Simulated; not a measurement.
# Cr4Te6, LDA: a self-consistent calculation at fixed positions

Program: an electronic-structure code (development build), plane waves with its own PAW datasets. The cell is a known structure type with other elements put in, then strained and with its atoms displaced. It was generated, and needn't be a real material.

## Input

Lengths are in Å, energies in eV and positions fractional. Keys for the starting density, mixing and convergence are left out.

```yaml
crystal:
  lattice:
    - [6.899012, 0.047031, 0.061874]
    - [-3.408776, 5.80117, 0.093526]
    - [-3.378906, 2.050496, 6.255617]
  atoms:
    - { symbol: Cr, position: [0.387258, 0.69153, 0.96607] }
    - { symbol: Cr, position: [0.681382, 0.308353, 0.064862] }
    - { symbol: Cr, position: [0.02717, 0.064232, 0.961154] }
    - { symbol: Te, position: [0.627905, 0.84945, 0.729975] }
    - { symbol: Te, position: [0.264244, 0.054124, 0.77494] }
    - { symbol: Te, position: [0.98508, 0.421141, 0.799178] }
    - { symbol: Te, position: [0.37336, 0.227039, 0.16197] }
    - { symbol: Te, position: [0.829077, 0.971284, 0.278682] }
    - { symbol: Te, position: [0.105938, 0.591598, 0.215872] }
    - { symbol: Cr, position: [0.477523, 0.502278, 0.478148] }
kpoints:
  mp_grid: { grid: [3, 4, 3], shift: [0.5, 0.5, 0.0] }
magnetization:
  spin_polarized: false
scf:
  occupations: { method: fermi_dirac }
  lower_state_search: "off"
hamiltonian:
  pseudopotentials: { kind: paw }
  xc: lda
basis:
  ecutwfc: 420
```

## Result

- Free energy: -54248.1373 eV per cell, -5424.8137 eV per atom (its zero depends on the PAW datasets)
- Energy extrapolated to zero smearing: -54247.7975 eV per cell
- Valence electrons: 152
- k-points at the start of the run: 18
- Spin: not polarised

Electrons near each atom are the smooth valence density's integral over a sphere (radii in Å: Cr 1.40, Te 1.40). The spheres may overlap, only waves up to 11 Å⁻¹ are summed, and the values aren't ionic charges.

| Atom | Electrons |
|---|---|
| Cr 1 | 13.50 |
| Cr 2 | 13.55 |
| Cr 3 | 14.13 |
| Te 4 | 14.16 |
| Te 5 | 14.18 |
| Te 6 | 14.35 |
| Te 7 | 14.54 |
| Te 8 | 14.11 |
| Te 9 | 14.16 |
| Cr 10 | 12.91 |

Long-wave Fourier components of the smooth valence density, as its integral over the cell times exp(-iG·r), in electrons:

| h k l | d, Å | Re | Im |
|---|---|---|---|
| 0 0 1 | 6.240 | 36.0 | 0.66 |
| 1 0 0 | 5.749 | -4.05 | -9.26 |
| 1 -1 -1 | 5.638 | -6.58 | -0.75 |
| 0 1 0 | 5.492 | 2.83 | -8.15 |
| 0 1 1 | 5.039 | 0.59 | -3.27 |
| 1 -1 0 | 4.977 | 7.68 | 13.6 |
| 1 0 -1 | 4.950 | 6.65 | -7.74 |
| 1 0 1 | 3.751 | 13.4 | -9.10 |
| 1 -1 -2 | 3.678 | 33.3 | -8.32 |
| 0 1 -1 | 3.574 | 14.1 | -20.3 |
| 2 -1 -1 | 3.449 | 6.00 | 3.69 |
| 1 1 0 | 3.401 | 5.82 | 0.73 |
| 1 -2 -1 | 3.363 | 19.0 | 3.22 |
| 0 1 2 | 3.211 | -26.7 | 0.42 |

This state isn't known to be the ground state.
